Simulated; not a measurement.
# BiBr6Cs2Ag, r2SCAN: a self-consistent calculation at fixed positions

Program: an electronic-structure code (development build), plane waves with its own PAW datasets. The cell is a crystal's, with a point defect. It was generated, and needn't be a real material.

## Input

Lengths are in Å, energies in eV and positions fractional. Keys for the starting density, mixing and convergence are left out.

```yaml
crystal:
  lattice:
    - [0.03443, 5.496561, 5.465424]
    - [5.500903, 0.058305, 5.441549]
    - [5.525372, 5.497155, 0.033836]
  atoms:
    - { symbol: Bi, position: [0.00251, 0.011215, 0.985503] }
    - { symbol: Br, position: [0.508371, 0.484934, 0.51283] }
    - { symbol: Cs, position: [0.243011, 0.263222, 0.25271] }
    - { symbol: Cs, position: [0.759579, 0.740473, 0.745854] }
    - { symbol: Br, position: [0.253431, 0.741854, 0.248061] }
    - { symbol: Br, position: [0.267256, 0.748215, 0.736389] }
    - { symbol: Br, position: [0.740551, 0.248487, 0.760741] }
    - { symbol: Ag, position: [0.74922, 0.249288, 0.25843] }
    - { symbol: Br, position: [0.262652, 0.268034, 0.738148] }
    - { symbol: Br, position: [0.762174, 0.737243, 0.255473] }
kpoints:
  mp_grid: { grid: [3, 3, 3], shift: [0.0, 0.5, 0.0] }
magnetization:
  spin_polarized: false
scf:
  occupations: { method: gaussian, width: 0.0134 }
  lower_state_search: "off"
hamiltonian:
  pseudopotentials: { kind: paw }
  xc: r2scan
total_charge: 2
basis:
  ecutwfc: 500
```

## Result

- Free energy: -48161.7707 eV per cell, -4816.1771 eV per atom (its zero depends on the PAW datasets)
- Energy extrapolated to zero smearing: -48161.7704 eV per cell
- Valence electrons: 92
- k-points at the start of the run: 14
- Spin: not polarised

Electrons near each atom are the smooth valence density's integral over a sphere (radii in Å: Bi 1.40, Br 1.40, Cs 1.40, Ag 1.40). The spheres may overlap, only waves up to 11 Å⁻¹ are summed, and the values aren't ionic charges.

| Atom | Electrons |
|---|---|
| Bi 1 | 12.65 |
| Br 2 | 6.01 |
| Cs 3 | 6.64 |
| Cs 4 | 6.64 |
| Br 5 | 6.00 |
| Br 6 | 5.99 |
| Br 7 | 6.06 |
| Ag 8 | 17.78 |
| Br 9 | 6.03 |
| Br 10 | 6.00 |

Long-wave Fourier components of the smooth valence density, as its integral over the cell times exp(-iG·r), in electrons:

| h k l | d, Å | Re | Im |
|---|---|---|---|
| 1 1 1 | 6.361 | 6.53 | -10.9 |
| 0 0 1 | 6.308 | 5.03 | -9.74 |
| 1 0 0 | 6.308 | 6.42 | 11.3 |
| 0 1 0 | 6.271 | 4.60 | -12.5 |
| 0 1 1 | 5.496 | 4.47 | 0.77 |
| 1 0 1 | 5.467 | 26.2 | -1.19 |
| 1 1 0 | 5.436 | 26.4 | 0.60 |
| 1 1 2 | 3.897 | 3.86 | 1.12 |
| 2 1 1 | 3.876 | 24.9 | -0.81 |
| 1 2 1 | 3.868 | 3.84 | 1.10 |
| 1 0 -1 | 3.861 | 3.86 | 0.06 |
| 1 -1 0 | 3.855 | 3.57 | 0.05 |
| 0 1 -1 | 3.835 | 24.6 | -0.68 |
| 1 2 2 | 3.324 | 5.92 | 10.2 |

This state isn't known to be the ground state.
